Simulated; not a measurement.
# Y2Cr2O8F, a composed functional: a self-consistent calculation at fixed positions

Program: an electronic-structure code (development build), plane waves with its own PAW datasets. The cell is a crystal's, with a point defect. It was generated, and needn't be a real material.

## Input

Lengths are in Å, energies in eV and positions fractional. Keys for the starting density, mixing and convergence are left out.

```yaml
crystal:
  lattice:
    - [-3.734404, 3.638259, 3.207901]
    - [3.715606, -3.64376, 3.192773]
    - [3.712864, 3.62222, -3.21416]
  atoms:
    - { symbol: "Y", position: [0.987282, 0.995933, 0.008058] }
    - { symbol: "Y", position: [0.737993, 0.2489, 0.491392] }
    - { symbol: Cr, position: [0.523925, 0.506333, 0.003089] }
    - { symbol: Cr, position: [0.264619, 0.757489, 0.505141] }
    - { symbol: O, position: [0.530603, 0.358284, 0.177043] }
    - { symbol: O, position: [0.109143, 0.410616, 0.332027] }
    - { symbol: O, position: [0.163626, 0.345038, 0.80026] }
    - { symbol: O, position: [0.086259, 0.763956, 0.684845] }
    - { symbol: O, position: [0.228954, 0.90624, 0.306303] }
    - { symbol: O, position: [0.670866, 0.479814, 0.808531] }
    - { symbol: O, position: [0.595903, 0.921963, 0.684364] }
    - { symbol: O, position: [0.69991, 0.894597, 0.209994] }
    - { symbol: F, position: [0.574227, 0.679144, 0.413629] }
kpoints:
  mp_grid: { grid: [4, 4, 4], shift: [0.0, 0.5, 0.0] }
magnetization:
  spin_polarized: false
scf:
  occupations: { method: fermi_dirac }
  lower_state_search: "off"
hamiltonian:
  pseudopotentials: { kind: paw }
  xc: { exchange: slater, correlation: vwn5 }
basis:
  ecutwfc: 420
```

## Result

- Free energy: -19380.6062 eV per cell, -1490.8159 eV per atom (its zero depends on the PAW datasets)
- Energy extrapolated to zero smearing: -19380.4919 eV per cell
- Valence electrons: 105
- k-points at the start of the run: 32
- Spin: not polarised

Electrons near each atom are the smooth valence density's integral over a sphere (radii in Å: Y 1.40, Cr 1.40, O 0.95, F 0.96). The spheres may overlap, only waves up to 11 Å⁻¹ are summed, and the values aren't ionic charges.

| Atom | Electrons |
|---|---|
| Y 1 | 8.74 |
| Y 2 | 8.78 |
| Cr 3 | 15.85 |
| Cr 4 | 16.15 |
| O 5 | 5.79 |
| O 6 | 5.64 |
| O 7 | 5.57 |
| O 8 | 5.60 |
| O 9 | 5.67 |
| O 10 | 5.67 |
| O 11 | 5.74 |
| O 12 | 5.59 |
| F 13 | 6.68 |

Long-wave Fourier components of the smooth valence density, as its integral over the cell times exp(-iG·r), in electrons:

| h k l | d, Å | Re | Im |
|---|---|---|---|
| 1 -1 0 | 5.207 | 4.71 | 3.56 |
| 0 0 1 | 5.177 | -7.09 | -3.80 |
| 1 0 -1 | 4.863 | -2.45 | 3.82 |
| 0 1 0 | 4.835 | -8.33 | 12.3 |
| 0 1 -1 | 4.805 | -6.39 | -10.2 |
| 1 0 0 | 4.797 | -12.6 | -0.82 |
| 1 -1 -1 | 3.714 | 32.5 | -2.04 |
| 1 -1 1 | 3.630 | 37.3 | -9.27 |
| 1 1 -1 | 3.200 | 3.13 | 6.69 |
| 2 -1 -1 | 2.949 | -8.40 | -10.1 |
| 1 0 -2 | 2.939 | -10.7 | -3.14 |
| 1 -2 0 | 2.938 | -11.3 | 8.86 |
| 0 1 1 | 2.925 | -6.33 | -14.5 |
| 2 -1 0 | 2.913 | -12.2 | 12.8 |

This state isn't known to be the ground state.
